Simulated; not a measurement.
# Cu2Se8Na4, PBEsol: a self-consistent calculation at fixed positions

Program: an electronic-structure code (development build), plane waves with its own PAW datasets. The cell is a known structure type with other elements put in, then strained and with its atoms displaced. It was generated, and needn't be a real material.

## Input

Lengths are in Å, energies in eV and positions fractional. Keys for the starting density, mixing and convergence are left out.

```yaml
crystal:
  lattice:
    - [3.743011, 0.010802, 0.021271]
    - [0.030982, 10.775871, 0.067741]
    - [-0.242829, 0.039728, 6.395051]
  atoms:
    - { symbol: Cu, position: [0.006754, 0.997212, 0.98918] }
    - { symbol: Cu, position: [0.060356, 0.498849, 0.471841] }
    - { symbol: Se, position: [0.559713, 0.432625, 0.279534] }
    - { symbol: Se, position: [0.417056, 0.916065, 0.263881] }
    - { symbol: Se, position: [0.439526, 0.536389, 0.713167] }
    - { symbol: Se, position: [0.580736, 0.062249, 0.786807] }
    - { symbol: Na, position: [0.506172, 0.181251, 0.396316] }
    - { symbol: Na, position: [0.373435, 0.685935, 0.03305] }
    - { symbol: Na, position: [0.47791, 0.816206, 0.574948] }
    - { symbol: Na, position: [0.517343, 0.316423, 0.916474] }
    - { symbol: Se, position: [0.048488, 0.165526, 0.115403] }
    - { symbol: Se, position: [0.983354, 0.70607, 0.376279] }
    - { symbol: Se, position: [0.00618, 0.813759, 0.857234] }
    - { symbol: Se, position: [0.997242, 0.318299, 0.633092] }
kpoints:
  mp_grid: { grid: [5, 2, 3], shift: [0.0, 0.0, 0.5] }
magnetization:
  spin_polarized: false
scf:
  occupations: { method: gaussian, width: 0.1338 }
  lower_state_search: "off"
hamiltonian:
  pseudopotentials: { kind: paw }
  xc: pbesol
basis:
  ecutwfc: 420
```

## Result

- Free energy: -62472.7025 eV per cell, -4462.3359 eV per atom (its zero depends on the PAW datasets)
- Energy extrapolated to zero smearing: -62472.6543 eV per cell
- Valence electrons: 202
- k-points at the start of the run: 16
- Spin: not polarised

Electrons near each atom are the smooth valence density's integral over a sphere (radii in Å: Cu 1.40, Se 1.40, Na 1.40). The spheres may overlap, only waves up to 11 Å⁻¹ are summed, and the values aren't ionic charges.

| Atom | Electrons |
|---|---|
| Cu 1 | 19.68 |
| Cu 2 | 19.39 |
| Se 3 | 15.02 |
| Se 4 | 14.94 |
| Se 5 | 15.12 |
| Se 6 | 15.09 |
| Na 7 | 8.58 |
| Na 8 | 8.77 |
| Na 9 | 8.94 |
| Na 10 | 8.66 |
| Se 11 | 15.41 |
| Se 12 | 14.99 |
| Se 13 | 15.26 |
| Se 14 | 15.07 |

Long-wave Fourier components of the smooth valence density, as its integral over the cell times exp(-iG·r), in electrons:

| h k l | d, Å | Re | Im |
|---|---|---|---|
| 0 1 0 | 10.775 | 1.94 | 1.08 |
| 0 0 1 | 6.396 | -2.55 | 1.12 |
| 0 1 1 | 5.531 | 47.4 | -2.62 |
| 0 1 -1 | 5.470 | 44.0 | -3.43 |
| 0 2 0 | 5.388 | 14.0 | 8.61 |
| 0 2 1 | 4.146 | -2.03 | -6.98 |
| 0 2 -1 | 4.095 | 1.19 | -9.74 |
| 1 0 0 | 3.741 | 8.09 | -14.5 |
| 0 3 0 | 3.592 | -11.5 | -12.5 |
| 1 1 0 | 3.541 | 15.5 | 9.25 |
| 1 -1 0 | 3.527 | -6.16 | -0.08 |
| 1 0 -1 | 3.276 | 10.5 | -0.23 |
| 0 0 2 | 3.198 | 0.19 | 17.3 |
| 1 0 1 | 3.185 | -1.10 | -0.82 |

This state isn't known to be the ground state.
